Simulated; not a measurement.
# VC, r2SCAN: a self-consistent calculation at fixed positions

Program: an electronic-structure code (development build), plane waves with its own PAW datasets. The cell is a known structure type with other elements put in, then strained and with its atoms displaced. It was generated, and needn't be a real material.

## Input

Lengths are in Å, energies in eV and positions fractional. Keys for the starting density, mixing and convergence are left out.

```yaml
crystal:
  lattice:
    - [2.949833, 0.038233, 0.043208]
    - [-1.441806, 2.336977, -0.083147]
    - [0.042146, -0.069316, 2.625716]
  atoms:
    - { symbol: V, position: [0.011686, 0.013518, 0.00012] }
    - { symbol: C, position: [0.65641, 0.326656, 0.498859] }
kpoints:
  mp_grid: { grid: [7, 8, 7], shift: [0.0, 0.0, 0.0] }
magnetization:
  spin_polarized: false
scf:
  occupations: { method: fermi_dirac, width: 0.0122 }
  lower_state_search: "off"
hamiltonian:
  pseudopotentials: { kind: paw }
  xc: r2scan
basis:
  ecutwfc: 500
```

## Result

- Free energy: -3168.9380 eV per cell, -1584.4690 eV per atom (its zero depends on the PAW datasets)
- Energy extrapolated to zero smearing: -3168.9375 eV per cell
- Valence electrons: 17
- k-points at the start of the run: 197
- Spin: not polarised

Electrons near each atom are the smooth valence density's integral over a sphere (radii in Å: V 1.40, C 1.06). The spheres may overlap, only waves up to 11 Å⁻¹ are summed, and the values aren't ionic charges.

| Atom | Electrons |
|---|---|
| V 1 | 13.11 |
| C 2 | 4.01 |

Long-wave Fourier components of the smooth valence density, as the integral over the cell of the density times exp(-iG·r), in electrons:

| h k l | d, Å | Re | Im |
|---|---|---|---|
| 0 0 1 | 2.622 | 5.34 | -0.02 |
| 1 0 0 | 2.531 | 6.20 | 1.11 |
| 1 -1 0 | 2.467 | 6.24 | -1.59 |
| 0 1 0 | 2.353 | 5.98 | -2.13 |
| 1 -1 1 | 1.848 | 5.60 | 0.91 |
| 1 0 -1 | 1.822 | 5.52 | -1.11 |
| 1 0 1 | 1.820 | 5.52 | -1.11 |
| 0 1 -1 | 1.799 | 5.35 | 0.38 |
| 1 -1 -1 | 1.750 | 5.11 | 0.71 |
| 0 1 1 | 1.707 | 4.87 | 0.21 |
| 2 -1 0 | 1.474 | 4.00 | -0.19 |
| 1 1 0 | 1.401 | 3.54 | -0.50 |
| 1 -2 0 | 1.369 | 3.38 | 0.31 |
| 0 0 2 | 1.311 | 2.95 | 0.00 |

This state isn't known to be the ground state.
